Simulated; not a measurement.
# Mn2Te2O6, PBE: a self-consistent calculation at fixed positions

Program: an electronic-structure code (development build), plane waves with its own PAW datasets. The cell is a known structure type with other elements put in, at an estimated volume. It was generated, and needn't be a real material.

## Input

Lengths are in Å, energies in eV and positions fractional. Keys for the starting density, mixing and convergence are left out.

```yaml
crystal:
  lattice:
    - [2.882795, 4.993142, 0.0]
    - [-2.882795, 4.993142, 0.0]
    - [0.0, -3.328761, 5.3415]
  atoms:
    - { symbol: Mn, position: [0.36002, 0.36002, 0.08006] }
    - { symbol: Mn, position: [0.63998, 0.63998, 0.91994] }
    - { symbol: Te, position: [0.14758, 0.14758, 0.44274] }
    - { symbol: Te, position: [0.85242, 0.85242, 0.55726] }
    - { symbol: O, position: [0.56283, 0.95603, 0.73179] }
    - { symbol: O, position: [0.21293, 0.56283, 0.73179] }
    - { symbol: O, position: [0.95603, 0.21293, 0.73179] }
    - { symbol: O, position: [0.43717, 0.04397, 0.26821] }
    - { symbol: O, position: [0.78707, 0.43717, 0.26821] }
    - { symbol: O, position: [0.04397, 0.78707, 0.26821] }
kpoints:
  mp_grid: { grid: [4, 4, 4], shift: [0.0, 0.0, 0.0] }
magnetization:
  spin_polarized: false
scf:
  occupations: { method: fermi_dirac }
  lower_state_search: "off"
hamiltonian:
  pseudopotentials: { kind: paw }
  xc: pbe
basis:
  ecutwfc: 420
```

## Result

- Free energy: -25148.7397 eV per cell, -2514.8740 eV per atom (its zero depends on the PAW datasets)
- Energy extrapolated to zero smearing: -25148.4494 eV per cell
- Valence electrons: 98
- k-points at the start of the run: 14
- Spin: not polarised

Electrons near each atom are the smooth valence density's integral over a sphere (radii in Å: Mn 1.40, Te 1.40, O 0.95). The spheres may overlap, only waves up to 11 Å⁻¹ are summed, and the values aren't ionic charges.

| Atom | Electrons |
|---|---|
| Mn 1 | 13.69 |
| Mn 2 | 13.69 |
| Te 3 | 14.00 |
| Te 4 | 14.00 |
| O 5 | 5.56 |
| O 6 | 5.56 |
| O 7 | 5.56 |
| O 8 | 5.56 |
| O 9 | 5.56 |
| O 10 | 5.56 |

Long-wave Fourier components of the smooth valence density, as its integral over the cell times exp(-iG·r), in electrons:

| h k l | d, Å | Re | Im |
|---|---|---|---|
| 0 0 1 | 5.341 | -5.10 | 0.00 |
| 0 1 0 | 4.767 | 1.56 | 0.00 |
| 1 0 0 | 4.767 | 1.56 | 0.00 |
| 1 1 -1 | 4.767 | 1.56 | 0.00 |
| 1 1 0 | 4.238 | -14.6 | 0.00 |
| 0 1 -1 | 4.238 | -14.6 | 0.00 |
| 1 0 -1 | 4.238 | -14.6 | 0.00 |
| 0 1 1 | 3.125 | -33.0 | 0.00 |
| 1 0 1 | 3.125 | -33.0 | 0.00 |
| 1 1 -2 | 3.125 | -33.0 | 0.00 |
| 1 2 -1 | 2.883 | 25.7 | 0.00 |
| 2 1 -1 | 2.883 | 25.7 | 0.00 |
| 1 -1 0 | 2.883 | 25.7 | 0.00 |
| 0 1 -2 | 2.697 | 3.23 | 0.00 |

This state isn't known to be the ground state.
